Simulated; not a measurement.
# B, PBE: a self-consistent calculation at fixed positions

Program: an electronic-structure code (development build), plane waves with its own PAW datasets. The system is an isolated atom, molecule or cluster in a periodic box.

## Input

Lengths are in Å, energies in eV and positions fractional. Keys for the starting density, mixing and convergence are left out.

```yaml
crystal:
  lattice:
    - [7.613061, 0.0, 0.0]
    - [0.0, 8.334553, 0.0]
    - [0.0, 0.0, 7.133529]
  atoms:
    - { symbol: B, position: [0.977824, 0.813558, 0.8661] }
kpoints:
  mp_grid: { grid: [1, 1, 1], shift: [0.0, 0.0, 0.0] }
magnetization:
  spin_polarized: false
scf:
  occupations: { method: fermi_dirac }
  lower_state_search: "off"
hamiltonian:
  pseudopotentials: { kind: paw }
  xc: pbe
basis:
  ecutwfc: 420
```

## Result

- Free energy: -149.4724 eV per cell, -149.4724 eV per atom (its zero depends on the PAW datasets)
- Energy extrapolated to zero smearing: -149.3373 eV per cell
- Valence electrons: 3
- k-points at the start of the run: 1
- Spin: not polarised

Electrons near each atom are the smooth valence density's integral over a sphere (radii in Å: B 1.15). The spheres may overlap, only waves up to 11 Å⁻¹ are summed, and the values aren't ionic charges.

| Atom | Electrons |
|---|---|
| B 1 | 1.88 |

Long-wave Fourier components of the smooth valence density, as its integral over the cell times exp(-iG·r), in electrons:

| h k l | d, Å | Re | Im |
|---|---|---|---|
| 0 1 0 | 8.335 | 1.01 | 2.40 |
| 1 0 0 | 7.613 | 2.52 | 0.35 |
| 0 0 1 | 7.133 | 1.66 | 1.86 |
| 1 1 0 | 5.621 | 0.57 | 2.15 |
| 1 -1 0 | 5.621 | 1.14 | -1.91 |
| 0 1 1 | 5.420 | -0.94 | 1.98 |
| 0 1 -1 | 5.420 | 2.07 | 0.71 |
| 1 0 1 | 5.205 | 1.19 | 1.78 |
| 1 0 -1 | 5.205 | 1.63 | -1.38 |
| 1 1 1 | 4.415 | -1.03 | 1.57 |
| 1 1 -1 | 4.415 | 1.68 | 0.85 |
| 1 -1 1 | 4.415 | 1.85 | -0.36 |
| 1 -1 -1 | 4.415 | -0.56 | -1.80 |
| 0 2 0 | 4.167 | -1.23 | 1.27 |

This state isn't known to be the ground state.
